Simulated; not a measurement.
# N2Ti2I2, PBE0: a self-consistent calculation at fixed positions

Program: an electronic-structure code (development build), plane waves with its own PAW datasets. The cell is strained, with displaced atoms. It was generated, and needn't be a real material.

## Input

Lengths are in Å, energies in eV and positions fractional. Keys for the starting density, mixing and convergence are left out.

```yaml
crystal:
  lattice:
    - [3.82643, -0.056208, 0.016295]
    - [-0.050133, 3.392698, -0.070496]
    - [0.037026, -0.179599, 8.707089]
  atoms:
    - { symbol: "N", position: [0.994071, 0.007373, 0.972821] }
    - { symbol: "N", position: [0.502255, 0.495289, 0.035539] }
    - { symbol: Ti, position: [0.998367, 0.506772, 0.067756], spin: 1.0 }
    - { symbol: Ti, position: [0.479816, 0.987474, 0.921996], spin: -1.0 }
    - { symbol: I, position: [0.974623, 0.995941, 0.320301] }
    - { symbol: I, position: [0.506063, 0.498504, 0.678914] }
kpoints:
  mp_grid: { grid: [3, 3, 1], shift: [0, 0, 0] }
magnetization:
  spin_polarized: true
scf:
  occupations: { method: methfessel_paxton, width: 0.0127 }
hamiltonian:
  pseudopotentials: { kind: paw }
  xc: pbe0
basis:
  ecutwfc: 420
```

## Result

The hybrid ran on the mesh above. Its free energy and density were then corrected to a 5×5×2 mesh, by adding the change that a PBE run showed between the two meshes.

- Free energy: -20806.4216 eV per cell, -3467.7369 eV per atom (its zero depends on the PAW datasets)
- Valence electrons: 68
- k-points at the start of the run: 5
- Spin: collinear
- Total spin moment of the cell: about 0.0 μB

Electrons near each atom are the smooth valence density's integral over a sphere (radii in Å: N 1.02, Ti 1.40, I 1.40). The spheres may overlap, only waves up to 11 Å⁻¹ are summed, and the values aren't ionic charges. The spin moments are the program's own, from other spheres that don't overlap.

| Atom | Electrons | Spin moment, μB |
|---|---|---|
| N 1 | 5.23 | -0.01 |
| N 2 | 5.17 | -0.01 |
| Ti 3 | 12.12 | 0.03 |
| Ti 4 | 11.85 | 0.04 |
| I 5 | 15.20 | -0.05 |
| I 6 | 15.21 | -0.01 |

Long-wave Fourier components of the smooth valence density, as its integral over the cell times exp(-iG·r), in electrons:

| h k l | d, Å | Re | Im |
|---|---|---|---|
| 0 0 1 | 8.701 | 15.7 | 0.32 |
| 0 0 2 | 4.351 | 2.34 | 0.24 |
| 1 0 0 | 3.825 | -0.07 | 1.58 |
| 1 0 1 | 3.511 | 2.18 | -27.6 |
| 1 0 -1 | 3.492 | -1.31 | 24.4 |
| 0 1 0 | 3.389 | -0.02 | 0.86 |
| 0 1 -1 | 3.203 | -0.35 | 11.7 |
| 0 1 1 | 3.115 | 0.04 | -10.5 |
| 0 0 3 | 2.900 | 27.5 | -0.05 |
| 1 0 2 | 2.884 | 0.77 | 5.04 |
| 1 0 -2 | 2.862 | 1.03 | -8.04 |
| 0 1 -2 | 2.729 | -0.16 | -27.2 |
| 0 1 2 | 2.622 | -1.04 | 26.4 |
| 1 -1 0 | 2.574 | 11.0 | 0.23 |

This state isn't known to be the ground state. A hybrid can settle in a wrong state on a partly filled d or f shell, so these values are doubtful.
